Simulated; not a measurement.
# Ni2F4, r2SCAN +U: a self-consistent calculation at fixed positions

Program: an electronic-structure code (development build), plane waves with its own PAW datasets. The cell is a known structure type with other elements put in, then strained and with its atoms displaced. It was generated, and needn't be a real material.

## Input

Lengths are in Å, energies in eV and positions fractional. Keys for the starting density, mixing and convergence are left out.

```yaml
crystal:
  lattice:
    - [4.566372, 0.024433, -0.014681]
    - [0.024433, 4.540354, -0.001435]
    - [-0.010153, -0.000992, 3.151902]
  atoms:
    - { symbol: Ni, position: [0.000423, 0.001182, 0.968193] }
    - { symbol: Ni, position: [0.530843, 0.488697, 0.527664] }
    - { symbol: F, position: [0.282774, 0.29705, 0.024845] }
    - { symbol: F, position: [0.148453, 0.788445, 0.416478] }
    - { symbol: F, position: [0.655828, 0.692656, 0.058943] }
    - { symbol: F, position: [0.814943, 0.189378, 0.431605] }
kpoints:
  mp_grid: { grid: [4, 4, 6], shift: [0.0, 0.5, 0.0] }
magnetization:
  spin_polarized: true
scf:
  occupations: { method: fermi_dirac }
hamiltonian:
  pseudopotentials: { kind: paw }
  xc: r2scan
  hubbard:
    projectors: all-electron-ortho-atomic
    sites: [{ species: Ni, l: d, u_eff: 4.89 }]
total_charge: -1
basis:
  ecutwfc: 500
```

## Result

- Free energy: -14919.0203 eV per cell, -2486.5034 eV per atom (its zero depends on the PAW datasets)
- Energy extrapolated to zero smearing: -14919.0182 eV per cell
- Valence electrons: 65
- k-points at the start of the run: 48
- Spin: collinear
- Total spin moment of the cell: about 3.0 μB

Electrons near each atom are the smooth valence density's integral over a sphere (radii in Å: Ni 1.38, F 0.96). The spheres may overlap, only waves up to 11 Å⁻¹ are summed, and the values aren't ionic charges. The spin moments are the program's own, from other spheres that don't overlap.

| Atom | Electrons | Spin moment, μB |
|---|---|---|
| Ni 1 | 18.08 | 1.65 |
| Ni 2 | 18.17 | 0.94 |
| F 3 | 6.82 | 0.05 |
| F 4 | 6.84 | 0.06 |
| F 5 | 6.85 | 0.05 |
| F 6 | 6.86 | 0.07 |

Long-wave Fourier components of the smooth valence density, as its integral over the cell times exp(-iG·r), in electrons:

| h k l | d, Å | Re | Im |
|---|---|---|---|
| 1 0 0 | 4.566 | 1.48 | 2.74 |
| 0 1 0 | 4.540 | -0.47 | -1.07 |
| 1 1 0 | 3.237 | 30.5 | -1.75 |
| 1 -1 0 | 3.202 | 31.0 | -2.16 |
| 0 0 1 | 3.152 | 0.43 | -2.98 |
| 1 0 -1 | 2.602 | 16.4 | -3.29 |
| 0 1 -1 | 2.590 | 17.4 | 0.72 |
| 0 1 1 | 2.588 | 20.6 | 0.17 |
| 1 0 1 | 2.586 | 16.7 | -4.98 |
| 2 0 0 | 2.283 | 12.1 | -7.98 |
| 0 2 0 | 2.270 | 8.70 | -0.01 |
| 1 1 -1 | 2.264 | -14.6 | -3.32 |
| 1 1 1 | 2.253 | -14.1 | 0.49 |
| 1 -1 -1 | 2.251 | 13.5 | -0.19 |

This state isn't known to be the ground state.
